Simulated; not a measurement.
# Ru2S2B, r2SCAN with spin-orbit coupling: a self-consistent calculation at fixed positions

Program: an electronic-structure code (development build), plane waves with its own PAW datasets. The cell is a known structure type with other elements put in, then strained and with its atoms displaced. It was generated, and needn't be a real material.

## Input

Lengths are in Å, energies in eV and positions fractional. Keys for the starting density, mixing and convergence are left out.

```yaml
crystal:
  lattice:
    - [1.622979, 2.836343, 0.033019]
    - [-1.543046, 2.790194, -0.038861]
    - [0.159716, -1.884257, 7.991731]
  atoms:
    - { symbol: Ru, position: [0.392198, 0.385551, 0.117832] }
    - { symbol: Ru, position: [0.612608, 0.636483, 0.871658] }
    - { symbol: S, position: [0.231637, 0.237655, 0.68825] }
    - { symbol: S, position: [0.813016, 0.730611, 0.31285] }
    - { symbol: B, position: [0.001658, 0.977542, 0.986425] }
kpoints:
  mp_grid: { grid: [6, 7, 3], shift: [0.5, 0.0, 0.0] }
magnetization:
  noncollinear: true
  spin_orbit: true
scf:
  occupations: { method: gaussian, width: 0.1328 }
hamiltonian:
  pseudopotentials: { kind: paw_fr }
  xc: r2scan
basis:
  ecutwfc: 500
```

## Result

- Free energy: -13736.0630 eV per cell, -2747.2126 eV per atom (its zero depends on the PAW datasets)
- Energy extrapolated to zero smearing: -13736.0458 eV per cell
- Valence electrons: 47
- k-points at the start of the run: 63
- Spin: spinor wavefunctions, with every site's spin moment under 0.01 μB

Electrons near each atom are the smooth valence density's integral over a sphere (radii in Å: Ru 1.40, S 1.32, B 1.15). The spheres may overlap, only waves up to 11 Å⁻¹ are summed, and the values aren't ionic charges.

| Atom | Electrons |
|---|---|
| Ru 1 | 15.67 |
| Ru 2 | 15.88 |
| S 3 | 5.43 |
| S 4 | 5.34 |
| B 5 | 3.59 |

Long-wave Fourier components of the smooth valence density, as its integral over the cell times exp(-iG·r), in electrons:

| h k l | d, Å | Re | Im |
|---|---|---|---|
| 0 0 1 | 7.984 | 19.7 | 0.94 |
| 0 0 2 | 3.992 | -2.66 | 0.42 |
| 1 1 -1 | 2.794 | -9.31 | 1.39 |
| 1 0 0 | 2.785 | -11.5 | 0.03 |
| 1 1 0 | 2.736 | -1.43 | 0.19 |
| 1 0 -1 | 2.695 | -4.80 | 0.56 |
| 0 1 0 | 2.693 | -11.1 | 1.02 |
| 0 1 -1 | 2.679 | -2.80 | -0.28 |
| 0 0 3 | 2.661 | -6.78 | -0.88 |
| 1 0 1 | 2.569 | -12.3 | -0.66 |
| 1 1 -2 | 2.549 | -11.8 | 2.30 |
| 0 1 1 | 2.441 | -11.4 | 1.13 |
| 1 1 1 | 2.422 | 14.4 | -0.48 |
| 0 1 -2 | 2.410 | 13.6 | -1.21 |

A later search on this cell and these settings reached a state 1.7 meV per atom lower, so the state above isn't the ground state.
